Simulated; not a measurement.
# Ba2Cd, PBE: a self-consistent calculation at fixed positions

Program: an electronic-structure code (development build), plane waves with its own PAW datasets. The cell is a crystal's, with a point defect. It was generated, and needn't be a real material.

## Input

Lengths are in Å, energies in eV and positions fractional. Keys for the starting density, mixing and convergence are left out.

```yaml
crystal:
  lattice:
    - [-0.093382, 4.282238, -0.059446]
    - [4.219564, -0.093382, 0.024311]
    - [2.019842, 2.200185, -7.334334]
  atoms:
    - { symbol: Ba, position: [0.997319, 0.00226, 0.990145] }
    - { symbol: Cd, position: [0.377892, 0.360646, 0.262752] }
    - { symbol: Ba, position: [0.66012, 0.640655, 0.721987] }
kpoints:
  mp_grid: { grid: [5, 5, 3], shift: [0.5, 0.5, 0.0] }
magnetization:
  spin_polarized: false
scf:
  occupations: { method: fermi_dirac }
  lower_state_search: "off"
hamiltonian:
  pseudopotentials: { kind: paw }
  xc: pbe
basis:
  ecutwfc: 420
```

## Result

- Free energy: -20153.0058 eV per cell, -6717.6686 eV per atom (its zero depends on the PAW datasets)
- Energy extrapolated to zero smearing: -20152.9443 eV per cell
- Valence electrons: 40
- k-points at the start of the run: 38
- Spin: not polarised

Electrons near each atom are the smooth valence density's integral over a sphere (radii in Å: Ba 1.40, Cd 1.40). The spheres may overlap, only waves up to 11 Å⁻¹ are summed, and the values aren't ionic charges.

| Atom | Electrons |
|---|---|
| Ba 1 | 7.44 |
| Cd 2 | 18.62 |
| Ba 3 | 7.41 |

Long-wave Fourier components of the smooth valence density, as its integral over the cell times exp(-iG·r), in electrons:

| h k l | d, Å | Re | Im |
|---|---|---|---|
| 0 0 1 | 7.314 | 5.17 | -10.1 |
| 1 0 1 | 4.137 | -8.75 | 9.22 |
| 1 0 0 | 4.075 | -9.02 | -6.54 |
| 0 1 0 | 4.063 | -8.26 | -8.26 |
| 0 1 1 | 4.040 | -9.50 | 7.42 |
| 0 0 2 | 3.657 | -14.6 | 1.36 |
| 1 0 2 | 3.261 | 18.5 | 6.27 |
| 0 1 -1 | 3.207 | 18.5 | -6.54 |
| 0 1 2 | 3.172 | 17.4 | 7.66 |
| 1 0 -1 | 3.172 | 17.6 | -7.99 |
| 1 -1 0 | 3.071 | 20.5 | -1.80 |
| 1 1 1 | 2.939 | 19.7 | -0.36 |
| 1 -1 1 | 2.860 | 0.45 | -9.42 |
| 1 -1 -1 | 2.804 | 2.45 | 9.89 |

This state isn't known to be the ground state.
